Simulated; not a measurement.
# Zn2As2Ca, a composed functional: a self-consistent calculation at fixed positions

Program: an electronic-structure code (development build), plane waves with its own PAW datasets. The cell is a known structure type with other elements put in, at an estimated volume. It was generated, and needn't be a real material.

## Input

Lengths are in Å, energies in eV and positions fractional. Keys for the starting density, mixing and convergence are left out.

```yaml
crystal:
  lattice:
    - [2.095151, 3.628907, 0.0]
    - [-2.095151, 3.628907, 0.0]
    - [0.0, 0.0, 7.093833]
  atoms:
    - { symbol: Zn, position: [0.3333, 0.3334, 0.6318] }
    - { symbol: Zn, position: [0.6667, 0.6666, 0.3682] }
    - { symbol: As, position: [0.3333, 0.3334, 0.2606] }
    - { symbol: As, position: [0.6667, 0.6666, 0.7394] }
    - { symbol: Ca, position: [0.0, 0.0, 0.0] }
kpoints:
  mp_grid: { grid: [3, 3, 2], shift: [0, 0, 0] }
magnetization:
  spin_polarized: false
scf:
  occupations: { method: cold, width: 0.0546 }
hamiltonian:
  pseudopotentials: { kind: paw }
  xc:
    exchange: hjs_pbesol
    correlation: pbesol
    exx: { coeff: 0.263, omega: 0.232 }
basis:
  ecutwfc: 420
```

## Result

The hybrid ran on the mesh above. Its free energy and density were then corrected to a 5×5×3 mesh, by adding the change that a PBEsol run showed between the two meshes.

- Free energy: -18044.1312 eV per cell, -3608.8262 eV per atom (its zero depends on the PAW datasets)
- Valence electrons: 64
- k-points at the start of the run: 8
- Spin: not polarised

Electrons near each atom are the smooth valence density's integral over a sphere (radii in Å: Zn 1.40, As 1.40, Ca 1.40). The spheres may overlap, only waves up to 11 Å⁻¹ are summed, and the values aren't ionic charges.

| Atom | Electrons |
|---|---|
| Zn 1 | 11.26 |
| Zn 2 | 11.26 |
| As 3 | 14.26 |
| As 4 | 14.26 |
| Ca 5 | 8.35 |

Long-wave Fourier components of the smooth valence density, as its integral over the cell times exp(-iG·r), in electrons:

| h k l | d, Å | Re | Im |
|---|---|---|---|
| 0 0 1 | 7.094 | -8.17 | 0.00 |
| 0 1 0 | 3.629 | -14.2 | 0.00 |
| 1 1 0 | 3.629 | -14.2 | 0.00 |
| 1 0 0 | 3.629 | -14.2 | 0.00 |
| 0 0 2 | 3.547 | -17.5 | 0.00 |
| 0 1 1 | 3.231 | 5.36 | 0.00 |
| 0 1 -1 | 3.231 | 19.7 | 0.00 |
| 1 1 1 | 3.231 | 19.6 | 0.00 |
| 1 1 -1 | 3.231 | 5.35 | 0.00 |
| 1 0 1 | 3.231 | 5.35 | 0.00 |
| 1 0 -1 | 3.231 | 19.6 | 0.00 |
| 0 1 2 | 2.537 | 3.13 | 0.00 |
| 0 1 -2 | 2.537 | 25.4 | 0.00 |
| 1 0 2 | 2.537 | 3.11 | 0.00 |

This state isn't known to be the ground state.
